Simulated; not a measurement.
# Eu2Lu2Ni2Te6, BLYP: a self-consistent calculation at fixed positions

Program: an electronic-structure code (development build), plane waves with its own PAW datasets. The cell is a known structure type with other elements put in, at an estimated volume. It was generated, and needn't be a real material.

## Input

Lengths are in Å, energies in eV and positions fractional. Keys for the starting density, mixing and convergence are left out.

```yaml
crystal:
  lattice:
    - [4.338034, 0.0, 0.0]
    - [2.169017, -7.217562, 0.0]
    - [0.0, 0.0, -11.23219]
  atoms:
    - { symbol: Eu, position: [0.75518, 0.48964, 0.75] }
    - { symbol: Eu, position: [0.24482, 0.51036, 0.25] }
    - { symbol: Lu, position: [0.0, 0.0, 0.0] }
    - { symbol: Lu, position: [0.0, 0.0, 0.5] }
    - { symbol: Ni, position: [0.47008, 0.05984, 0.75] }
    - { symbol: Ni, position: [0.52992, 0.94016, 0.25] }
    - { symbol: Te, position: [0.08013, 0.83974, 0.75] }
    - { symbol: Te, position: [0.91987, 0.16026, 0.25] }
    - { symbol: Te, position: [0.35886, 0.28228, 0.93912] }
    - { symbol: Te, position: [0.64114, 0.71772, 0.43912] }
    - { symbol: Te, position: [0.64114, 0.71772, 0.06088] }
    - { symbol: Te, position: [0.35886, 0.28228, 0.56088] }
kpoints:
  mp_grid: { grid: [4, 3, 2], shift: [0.0, 0.5, 0.0] }
magnetization:
  spin_polarized: false
scf:
  occupations: { method: fermi_dirac }
  lower_state_search: "off"
hamiltonian:
  pseudopotentials: { kind: paw }
  xc: blyp
basis:
  ecutwfc: 420
```

## Result

- Free energy: -100766.5017 eV per cell, -8397.2085 eV per atom (its zero depends on the PAW datasets)
- Energy extrapolated to zero smearing: -100765.9507 eV per cell
- Valence electrons: 216
- k-points at the start of the run: 14
- Spin: not polarised

Electrons near each atom are the smooth valence density's integral over a sphere (radii in Å: Eu 1.40, Lu 1.40, Ni 1.38, Te 1.40). The spheres may overlap, only waves up to 11 Å⁻¹ are summed, and the values aren't ionic charges.

| Atom | Electrons |
|---|---|
| Eu 1 | 14.67 |
| Eu 2 | 14.67 |
| Lu 3 | 22.79 |
| Lu 4 | 22.79 |
| Ni 5 | 17.44 |
| Ni 6 | 17.44 |
| Te 7 | 14.26 |
| Te 8 | 14.26 |
| Te 9 | 14.24 |
| Te 10 | 14.24 |
| Te 11 | 14.24 |
| Te 12 | 14.24 |

Long-wave Fourier components of the smooth valence density, as its integral over the cell times exp(-iG·r), in electrons:

| h k l | d, Å | Re | Im |
|---|---|---|---|
| 0 1 0 | 7.218 | 51.6 | 0.00 |
| 0 1 1 | 6.072 | 11.0 | 0.00 |
| 0 1 -1 | 6.072 | -11.0 | 0.00 |
| 0 0 2 | 5.616 | -5.00 | 0.00 |
| 0 1 2 | 4.432 | 16.3 | 0.00 |
| 0 1 -2 | 4.432 | 16.3 | 0.00 |
| 1 0 0 | 4.154 | 1.10 | 0.00 |
| 1 1 0 | 4.154 | 1.10 | 0.00 |
| 1 0 1 | 3.897 | 6.78 | 0.00 |
| 1 0 -1 | 3.897 | -6.78 | 0.00 |
| 1 1 1 | 3.897 | -6.78 | 0.00 |
| 1 1 -1 | 3.897 | 6.78 | 0.00 |
| 0 2 0 | 3.609 | 31.8 | 0.00 |
| 0 2 1 | 3.436 | -8.26 | 0.00 |

A later search on this cell and these settings reached a state 7.5 meV per atom lower, so the state above isn't the ground state.
